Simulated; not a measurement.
# Au3CrCe, PBE: a self-consistent calculation at fixed positions

Program: an electronic-structure code (development build), plane waves with its own PAW datasets. The cell is a known structure type with other elements put in, then strained and with its atoms displaced. It was generated, and needn't be a real material.

## Input

Lengths are in Å, energies in eV and positions fractional. Keys for the starting density, mixing and convergence are left out.

```yaml
crystal:
  lattice:
    - [4.503237, -0.004564, -0.007326]
    - [-0.004564, 4.497252, -0.001752]
    - [-0.007326, -0.001752, 4.508125]
  atoms:
    - { symbol: Au, position: [0.50366, 0.509016, 0.994402] }
    - { symbol: Au, position: [0.989499, 0.498144, 0.508703] }
    - { symbol: Au, position: [0.49257, 0.006689, 0.503904] }
    - { symbol: Cr, position: [0.498445, 0.501635, 0.506529] }
    - { symbol: Ce, position: [0.003818, 0.991972, 0.99434] }
kpoints:
  mp_grid: { grid: [4, 4, 4], shift: [0.5, 0.0, 0.5] }
magnetization:
  spin_polarized: false
scf:
  occupations: { method: fermi_dirac }
  lower_state_search: "off"
hamiltonian:
  pseudopotentials: { kind: paw }
  xc: pbe
basis:
  ecutwfc: 420
```

## Result

- Free energy: -49397.8871 eV per cell, -9879.5774 eV per atom (its zero depends on the PAW datasets)
- Energy extrapolated to zero smearing: -49397.6790 eV per cell
- Valence electrons: 83
- k-points at the start of the run: 32
- Spin: not polarised

Electrons near each atom are the smooth valence density's integral over a sphere (radii in Å: Au 1.40, Cr 1.40, Ce 1.40). The spheres may overlap, only waves up to 11 Å⁻¹ are summed, and the values aren't ionic charges.

| Atom | Electrons |
|---|---|
| Au 1 | 18.27 |
| Au 2 | 18.27 |
| Au 3 | 18.26 |
| Cr 4 | 15.12 |
| Ce 5 | 9.31 |

Long-wave Fourier components of the smooth valence density, as its integral over the cell times exp(-iG·r), in electrons:

| h k l | d, Å | Re | Im |
|---|---|---|---|
| 0 0 1 | 4.508 | -19.2 | 2.48 |
| 1 0 0 | 4.503 | -19.2 | 0.34 |
| 0 1 0 | 4.497 | -19.2 | 0.56 |
| 1 0 -1 | 3.191 | 2.54 | 0.30 |
| 1 -1 0 | 3.185 | 2.52 | -1.53 |
| 0 1 -1 | 3.185 | 2.50 | 2.54 |
| 0 1 1 | 3.183 | 2.46 | 0.50 |
| 1 0 1 | 3.181 | 2.46 | -0.26 |
| 1 1 0 | 3.179 | 2.47 | -1.86 |
| 1 -1 -1 | 2.604 | 25.3 | 1.34 |
| 1 1 -1 | 2.602 | 25.2 | 0.09 |
| 1 -1 1 | 2.599 | 25.3 | 1.40 |
| 1 1 1 | 2.595 | 25.3 | 0.15 |
| 0 0 2 | 2.254 | 35.0 | -1.19 |

This state isn't known to be the ground state.
